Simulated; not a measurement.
# K2Gd2S4, PBE: a self-consistent calculation at fixed positions

Program: an electronic-structure code (development build), plane waves with its own PAW datasets. The cell matches entry 4004087 of the Crystallography Open Database, at 0.970 times its volume per atom.

## Input

Lengths are in Å, energies in eV and positions fractional. Keys for the starting density, mixing and convergence are left out.

```yaml
crystal:
  lattice:
    - [0.0, 2.32989429, 14.46220672]
    - [-2.01775307, -1.16494715, 14.46220672]
    - [2.01775307, -1.16494715, 14.46220672]
  atoms:
    - { symbol: K, position: [0.0, 0.0, 0.0] }
    - { symbol: K, position: [0.5, 0.5, 0.5] }
    - { symbol: Gd, position: [0.25, 0.25, 0.25], spin: 7.0 }
    - { symbol: Gd, position: [0.75, 0.75, 0.75], spin: -7.0 }
    - { symbol: S, position: [0.1208, 0.1208, 0.1208] }
    - { symbol: S, position: [0.6208, 0.6208, 0.6208] }
    - { symbol: S, position: [0.3792, 0.3792, 0.3792] }
    - { symbol: S, position: [0.8792, 0.8792, 0.8792] }
kpoints:
  mp_grid: { grid: [5, 5, 5], shift: [0.5, 0.5, 0.5] }
magnetization:
  spin_polarized: true
scf:
  occupations: { method: fermi_dirac, width: 0.0159 }
hamiltonian:
  pseudopotentials: { kind: paw }
  xc: pbe
basis:
  ecutwfc: 420
```

## Result

- Free energy: -25363.0947 eV per cell, -3170.3868 eV per atom (its zero depends on the PAW datasets)
- Energy extrapolated to zero smearing: -25363.0947 eV per cell
- Valence electrons: 78
- k-points at the start of the run: 19
- Spin: collinear
- Total spin moment of the cell: about 0.0 μB

Electrons near each atom are the smooth valence density's integral over a sphere (radii in Å: K 1.40, Gd 1.40, S 1.32). The spheres may overlap, only waves up to 11 Å⁻¹ are summed, and the values aren't ionic charges. The spin moments are the program's own, from other spheres that don't overlap.

| Atom | Electrons | Spin moment, μB |
|---|---|---|
| K 1 | 7.89 | 0.00 |
| K 2 | 7.89 | 0.00 |
| Gd 3 | 15.61 | 6.91 |
| Gd 4 | 15.61 | -6.91 |
| S 5 | 5.37 | 0.01 |
| S 6 | 5.37 | -0.01 |
| S 7 | 5.37 | 0.01 |
| S 8 | 5.37 | -0.01 |

Long-wave Fourier components of the smooth valence density, as its integral over the cell times exp(-iG·r), in electrons:

| h k l | d, Å | Re | Im |
|---|---|---|---|
| 2 2 2 | 7.231 | -19.4 | 0.00 |
| 4 4 4 | 3.616 | 22.1 | 0.00 |
| 0 1 1 | 3.450 | -11.0 | 0.00 |
| 1 0 1 | 3.450 | -11.0 | 0.00 |
| 1 1 0 | 3.450 | -11.0 | 0.00 |
| 1 1 2 | 3.326 | 21.0 | 0.00 |
| 1 2 1 | 3.326 | 21.0 | 0.00 |
| 2 1 1 | 3.326 | 21.0 | 0.00 |
| 2 3 3 | 2.938 | 40.5 | 0.00 |
| 3 2 3 | 2.938 | 40.5 | 0.00 |
| 3 3 2 | 2.938 | 40.5 | 0.00 |
| 3 3 4 | 2.722 | -7.45 | 0.00 |
| 3 4 3 | 2.722 | -7.45 | 0.00 |
| 4 3 3 | 2.722 | -7.45 | 0.00 |

This state isn't known to be the ground state.
